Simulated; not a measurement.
# CaB6Pt2Si2Zr, a composed functional: a self-consistent calculation at fixed positions

Program: an electronic-structure code (development build), plane waves with its own PAW datasets. The cell is a stack of two films. It was generated, and needn't be a real material.

## Input

Lengths are in Å, energies in eV and positions fractional. Keys for the starting density, mixing and convergence are left out.

```yaml
crystal:
  lattice:
    - [4.104346, -0.003375, 0.054752]
    - [0.003375, -4.224027, -0.078294]
    - [0.131471, 0.188001, 9.550567]
  atoms:
    - { symbol: Ca, position: [0.712368, 0.464254, 0.284491] }
    - { symbol: B, position: [0.526138, 0.966462, 0.06003] }
    - { symbol: B, position: [0.92063, 0.967773, 0.065934] }
    - { symbol: B, position: [0.209637, 0.976748, 0.198903] }
    - { symbol: B, position: [0.219917, 0.97219, 0.369065] }
    - { symbol: B, position: [0.228382, 0.239323, 0.064352] }
    - { symbol: B, position: [0.217299, 0.665586, 0.063818] }
    - { symbol: Pt, position: [0.996275, 0.675579, 0.642482] }
    - { symbol: Pt, position: [0.494583, 0.167769, 0.642319] }
    - { symbol: Si, position: [0.992332, 0.178861, 0.521271] }
    - { symbol: Si, position: [0.490077, 0.668663, 0.758243] }
    - { symbol: Zr, position: [0.999541, 0.169953, 0.882023] }
kpoints:
  mp_grid: { grid: [5, 4, 2], shift: [0.0, 0.0, 0.0] }
magnetization:
  spin_polarized: false
scf:
  occupations: { method: gaussian, width: 0.0684 }
  lower_state_search: "off"
hamiltonian:
  pseudopotentials: { kind: paw }
  xc: { exchange: { rpw86: 0.24, pbe: 0.76 }, correlation: vwn5 }
basis:
  ecutwfc: 420
```

## Result

- Free energy: -33618.2052 eV per cell, -2801.5171 eV per atom (its zero depends on the PAW datasets)
- Energy extrapolated to zero smearing: -33618.2022 eV per cell
- Valence electrons: 84
- k-points at the start of the run: 22
- Spin: not polarised

Electrons near each atom are the smooth valence density's integral over a sphere (radii in Å: Ca 1.40, B 1.15, Pt 1.40, Si 1.40, Zr 1.40). The spheres may overlap, only waves up to 11 Å⁻¹ are summed, and the values aren't ionic charges.

| Atom | Electrons |
|---|---|
| Ca 1 | 8.40 |
| B 2 | 3.40 |
| B 3 | 3.82 |
| B 4 | 3.48 |
| B 5 | 2.97 |
| B 6 | 3.74 |
| B 7 | 3.15 |
| Pt 8 | 17.40 |
| Pt 9 | 17.40 |
| Si 10 | 4.25 |
| Si 11 | 3.96 |
| Zr 12 | 10.40 |

Long-wave Fourier components of the smooth valence density, as its integral over the cell times exp(-iG·r), in electrons:

| h k l | d, Å | Re | Im |
|---|---|---|---|
| 0 0 1 | 9.543 | -9.21 | 20.0 |
| 0 0 2 | 4.771 | -8.01 | -22.5 |
| 0 1 0 | 4.222 | 4.91 | -7.27 |
| 1 0 0 | 4.103 | 7.81 | -0.13 |
| 0 1 -1 | 3.917 | 2.99 | -6.77 |
| 0 1 1 | 3.807 | 6.97 | 1.46 |
| 1 0 1 | 3.807 | 6.65 | 0.95 |
| 1 0 -1 | 3.733 | 1.83 | -6.99 |
| 0 1 -2 | 3.224 | 0.91 | -0.54 |
| 0 0 3 | 3.181 | 21.3 | 12.9 |
| 1 0 2 | 3.154 | 0.88 | -0.15 |
| 0 1 2 | 3.103 | 12.7 | -2.46 |
| 1 0 -2 | 3.070 | 7.11 | -9.93 |
| 1 1 0 | 2.946 | -3.98 | 5.72 |

This state isn't known to be the ground state.
